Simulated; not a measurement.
# Pr2Pt4HIr3, r2SCAN: a self-consistent calculation at fixed positions

Program: an electronic-structure code (development build), plane waves with its own PAW datasets. The cell is a stack of two films. It was generated, and needn't be a real material.

## Input

Lengths are in Å, energies in eV and positions fractional. Keys for the starting density, mixing and convergence are left out.

```yaml
crystal:
  lattice:
    - [4.943086, -0.043087, 0.055702]
    - [2.382807, -4.673889, -0.031571]
    - [0.084706, 0.100244, 7.804299]
  atoms:
    - { symbol: Pr, position: [0.018187, 0.910172, 0.111454] }
    - { symbol: Pr, position: [0.389534, 0.175047, 0.268644] }
    - { symbol: Pt, position: [0.851448, 0.677284, 0.479461] }
    - { symbol: Pt, position: [0.717602, 0.538087, 0.187697] }
    - { symbol: Pt, position: [0.394244, 0.735657, 0.513875] }
    - { symbol: Pt, position: [0.854794, 0.172776, 0.461647] }
    - { symbol: H, position: [0.77425, 0.93816, 0.781838] }
    - { symbol: Ir, position: [0.340703, 0.436797, 0.769542] }
    - { symbol: Ir, position: [0.839405, 0.444002, 0.874446] }
    - { symbol: Ir, position: [0.266649, 0.95475, 0.852555] }
kpoints:
  mp_grid: { grid: [4, 4, 3], shift: [0.5, 0.5, 0.5] }
magnetization:
  spin_polarized: false
scf:
  occupations: { method: fermi_dirac }
  lower_state_search: standard
hamiltonian:
  pseudopotentials: { kind: paw }
  xc: r2scan
basis:
  ecutwfc: 500
```

## Result

- Free energy: -99902.5156 eV per cell, -9990.2516 eV per atom (its zero depends on the PAW datasets)
- Energy extrapolated to zero smearing: -99902.1992 eV per cell
- Valence electrons: 150
- k-points at the start of the run: 24
- Spin: not polarised

Electrons near each atom are the smooth valence density's integral over a sphere (radii in Å: Pr 1.40, Pt 1.40, H 0.66, Ir 1.40). The spheres may overlap, only waves up to 11 Å⁻¹ are summed, and the values aren't ionic charges.

| Atom | Electrons |
|---|---|
| Pr 1 | 10.80 |
| Pr 2 | 10.60 |
| Pt 3 | 17.54 |
| Pt 4 | 17.25 |
| Pt 5 | 17.51 |
| Pt 6 | 17.16 |
| H 7 | 0.45 |
| Ir 8 | 15.86 |
| Ir 9 | 16.03 |
| Ir 10 | 16.14 |

Long-wave Fourier components of the smooth valence density, as its integral over the cell times exp(-iG·r), in electrons:

| h k l | d, Å | Re | Im |
|---|---|---|---|
| 0 0 1 | 7.801 | -13.0 | 1.58 |
| 0 1 0 | 4.652 | -14.8 | 9.08 |
| 1 0 0 | 4.383 | 3.69 | 9.04 |
| 1 1 0 | 4.347 | 10.7 | -29.1 |
| 0 1 -1 | 4.041 | -2.73 | -3.93 |
| 0 1 1 | 3.951 | -0.65 | -15.8 |
| 0 0 2 | 3.901 | 6.06 | 19.6 |
| 1 0 1 | 3.873 | 26.2 | -12.1 |
| 1 1 1 | 3.809 | -4.34 | -3.43 |
| 1 1 -1 | 3.785 | -1.87 | -11.5 |
| 1 0 -1 | 3.771 | -19.7 | -5.47 |
| 0 1 -2 | 3.027 | -0.90 | 15.4 |
| 1 0 2 | 2.960 | 18.7 | 19.5 |
| 0 1 2 | 2.952 | 21.4 | 20.1 |

This state isn't known to be the ground state.
